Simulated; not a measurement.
# Cd3Nb, PBEsol with spin-orbit coupling: a self-consistent calculation at fixed positions

Program: an electronic-structure code (development build), plane waves with its own PAW datasets. The cell matches entry 2310296 of the Crystallography Open Database, at 1.025 times its volume per atom.

## Input

Lengths are in Å, energies in eV and positions fractional. Keys for the starting density, mixing and convergence are left out.

```yaml
crystal:
  lattice:
    - [4.250411, 0.0, 0.0]
    - [0.0, 4.250411, 0.0]
    - [0.0, 0.0, 4.250411]
  atoms:
    - { symbol: Cd, position: [0.0, 0.5, 0.5] }
    - { symbol: Cd, position: [0.5, 0.0, 0.5] }
    - { symbol: Cd, position: [0.5, 0.5, 0.0] }
    - { symbol: Nb, position: [0.0, 0.0, 0.0] }
kpoints:
  mp_grid: { grid: [4, 4, 4], shift: [0.5, 0.5, 0.5] }
magnetization:
  noncollinear: true
  spin_orbit: true
scf:
  occupations: { method: fermi_dirac, width: 0.0846 }
hamiltonian:
  pseudopotentials: { kind: paw_fr }
  xc: pbesol
basis:
  ecutwfc: 420
```

## Result

- Free energy: -29056.1780 eV per cell, -7264.0445 eV per atom (its zero depends on the PAW datasets)
- Energy extrapolated to zero smearing: -29056.1541 eV per cell
- Valence electrons: 73
- k-points at the start of the run: 4
- Spin: spinor wavefunctions, with every site's spin moment under 0.01 μB

Electrons near each atom are the smooth valence density's integral over a sphere (radii in Å: Cd 1.40, Nb 1.40). The spheres may overlap, only waves up to 11 Å⁻¹ are summed, and the values aren't ionic charges.

| Atom | Electrons |
|---|---|
| Cd 1 | 18.92 |
| Cd 2 | 18.92 |
| Cd 3 | 18.92 |
| Nb 4 | 11.14 |

Long-wave Fourier components of the smooth valence density, as its integral over the cell times exp(-iG·r), in electrons:

| h k l | d, Å | Re | Im |
|---|---|---|---|
| 0 0 1 | 4.250 | -6.98 | 0.00 |
| 0 1 0 | 4.250 | -6.98 | 0.00 |
| 1 0 0 | 4.250 | -6.98 | 0.00 |
| 0 1 1 | 3.006 | -6.78 | 0.00 |
| 0 1 -1 | 3.006 | -6.78 | 0.00 |
| 1 0 1 | 3.006 | -6.78 | 0.00 |
| 1 0 -1 | 3.006 | -6.78 | 0.00 |
| 1 1 0 | 3.006 | -6.78 | 0.00 |
| 1 -1 0 | 3.006 | -6.78 | 0.00 |
| 1 1 1 | 2.454 | 39.5 | 0.00 |
| 1 1 -1 | 2.454 | 39.5 | 0.00 |
| 1 -1 1 | 2.454 | 39.5 | 0.00 |
| 1 -1 -1 | 2.454 | 39.5 | 0.00 |
| 0 0 2 | 2.125 | 33.8 | 0.00 |

This state isn't known to be the ground state.
